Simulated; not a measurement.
# Cu4Nd4Mg2, r2SCAN: a self-consistent calculation at fixed positions

Program: an electronic-structure code (development build), plane waves with its own PAW datasets. The cell is strained, with displaced atoms. It was generated, and needn't be a real material.

## Input

Lengths are in Å, energies in eV and positions fractional. Keys for the starting density, mixing and convergence are left out.

```yaml
crystal:
  lattice:
    - [7.670061, -0.03103, 0.009722]
    - [-0.03103, 7.974029, -0.008384]
    - [0.004797, -0.004137, 3.791712]
  atoms:
    - { symbol: Cu, position: [0.382088, 0.880584, 0.001452] }
    - { symbol: Cu, position: [0.118047, 0.374704, 0.007237] }
    - { symbol: Cu, position: [0.622273, 0.125635, 0.998528] }
    - { symbol: Cu, position: [0.87485, 0.617488, 0.004208] }
    - { symbol: Nd, position: [0.172364, 0.672435, 0.508937] }
    - { symbol: Nd, position: [0.323873, 0.171043, 0.496976] }
    - { symbol: Nd, position: [0.827722, 0.322069, 0.490197] }
    - { symbol: Nd, position: [0.676934, 0.833153, 0.501572] }
    - { symbol: Mg, position: [0.99706, 0.003233, 0.99448] }
    - { symbol: Mg, position: [0.498848, 0.496694, 0.0151] }
kpoints:
  mp_grid: { grid: [3, 3, 5], shift: [0.0, 0.5, 0.5] }
magnetization:
  spin_polarized: false
scf:
  occupations: { method: fermi_dirac }
  lower_state_search: standard
hamiltonian:
  pseudopotentials: { kind: paw }
  xc: r2scan
basis:
  ecutwfc: 500
```

## Result

- Free energy: -59748.9192 eV per cell, -5974.8919 eV per atom (its zero depends on the PAW datasets)
- Energy extrapolated to zero smearing: -59748.1951 eV per cell
- Valence electrons: 152
- k-points at the start of the run: 23
- Spin: not polarised

Electrons near each atom are the smooth valence density's integral over a sphere (radii in Å: Cu 1.40, Nd 1.40, Mg 1.40). The spheres may overlap, only waves up to 11 Å⁻¹ are summed, and the values aren't ionic charges.

| Atom | Electrons |
|---|---|
| Cu 1 | 18.52 |
| Cu 2 | 18.54 |
| Cu 3 | 18.55 |
| Cu 4 | 18.51 |
| Nd 5 | 11.49 |
| Nd 6 | 11.50 |
| Nd 7 | 11.50 |
| Nd 8 | 11.50 |
| Mg 9 | 8.94 |
| Mg 10 | 8.90 |

Long-wave Fourier components of the smooth valence density, as its integral over the cell times exp(-iG·r), in electrons:

| h k l | d, Å | Re | Im |
|---|---|---|---|
| 0 1 0 | 7.974 | 0.68 | -1.90 |
| 1 0 0 | 7.670 | 0.34 | 1.08 |
| 1 -1 0 | 5.550 | -28.3 | 0.54 |
| 1 1 0 | 5.506 | -28.0 | -0.81 |
| 0 2 0 | 3.987 | -1.05 | -0.07 |
| 2 0 0 | 3.835 | -0.58 | 0.48 |
| 0 0 1 | 3.792 | 46.1 | -1.75 |
| 1 -2 0 | 3.549 | -20.2 | 0.83 |
| 1 2 0 | 3.526 | 19.5 | -0.32 |
| 2 -1 0 | 3.467 | 20.7 | 0.72 |
| 2 1 0 | 3.445 | -21.1 | -0.59 |
| 0 1 -1 | 3.427 | 0.39 | -2.81 |
| 0 1 1 | 3.421 | -1.67 | 0.68 |
| 1 0 1 | 3.402 | -0.33 | 1.06 |

This state isn't known to be the ground state.
